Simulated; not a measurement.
# BrYO4Sb2, r2SCAN: a self-consistent calculation at fixed positions

Program: an electronic-structure code (development build), plane waves with its own PAW datasets. The cell is a known structure type with other elements put in, at an estimated volume. It was generated, and needn't be a real material.

## Input

Lengths are in Å, energies in eV and positions fractional. Keys for the starting density, mixing and convergence are left out.

```yaml
crystal:
  lattice:
    - [3.831723, 0.0, 0.0]
    - [0.0, 3.831723, 0.0]
    - [0.0, 0.0, 9.058242]
  atoms:
    - { symbol: Br, position: [0.0, 0.0, 0.5] }
    - { symbol: "Y", position: [0.0, 0.0, 0.0] }
    - { symbol: O, position: [0.5, 0.0, 0.85] }
    - { symbol: O, position: [0.0, 0.5, 0.85] }
    - { symbol: O, position: [0.5, 0.0, 0.15] }
    - { symbol: O, position: [0.0, 0.5, 0.15] }
    - { symbol: Sb, position: [0.5, 0.5, 0.728] }
    - { symbol: Sb, position: [0.5, 0.5, 0.272] }
kpoints:
  mp_grid: { grid: [5, 5, 2], shift: [0.5, 0.5, 0.0] }
magnetization:
  spin_polarized: false
scf:
  occupations: { method: fermi_dirac }
  lower_state_search: "off"
hamiltonian:
  pseudopotentials: { kind: paw }
  xc: r2scan
basis:
  ecutwfc: 500
```

## Result

- Free energy: -21931.7546 eV per cell, -2741.4693 eV per atom (its zero depends on the PAW datasets)
- Energy extrapolated to zero smearing: -21931.7546 eV per cell
- Valence electrons: 72
- k-points at the start of the run: 12
- Spin: not polarised

Electrons near each atom are the smooth valence density's integral over a sphere (radii in Å: Br 1.40, Y 1.40, O 0.95, Sb 1.40). The spheres may overlap, only waves up to 11 Å⁻¹ are summed, and the values aren't ionic charges.

| Atom | Electrons |
|---|---|
| Br 1 | 6.08 |
| Y 2 | 8.95 |
| O 3 | 5.73 |
| O 4 | 5.73 |
| O 5 | 5.73 |
| O 6 | 5.73 |
| Sb 7 | 12.87 |
| Sb 8 | 12.87 |

Long-wave Fourier components of the smooth valence density, as the integral over the cell of the density times exp(-iG·r), in electrons:

| h k l | d, Å | Re | Im |
|---|---|---|---|
| 0 0 1 | 9.058 | 13.4 | 0.00 |
| 0 0 2 | 4.529 | -16.0 | 0.00 |
| 0 1 0 | 3.832 | -9.82 | 0.00 |
| 1 0 0 | 3.832 | -9.82 | 0.00 |
| 0 1 1 | 3.529 | 5.37 | 0.00 |
| 0 1 -1 | 3.529 | 5.37 | 0.00 |
| 1 0 1 | 3.529 | 5.37 | 0.00 |
| 1 0 -1 | 3.529 | 5.37 | 0.00 |
| 0 0 3 | 3.019 | -7.78 | 0.00 |
| 0 1 2 | 2.925 | 24.4 | 0.00 |
| 0 1 -2 | 2.925 | 24.4 | 0.00 |
| 1 0 2 | 2.925 | 24.4 | 0.00 |
| 1 0 -2 | 2.925 | 24.4 | 0.00 |
| 1 1 0 | 2.709 | 6.16 | 0.00 |

This state isn't known to be the ground state.
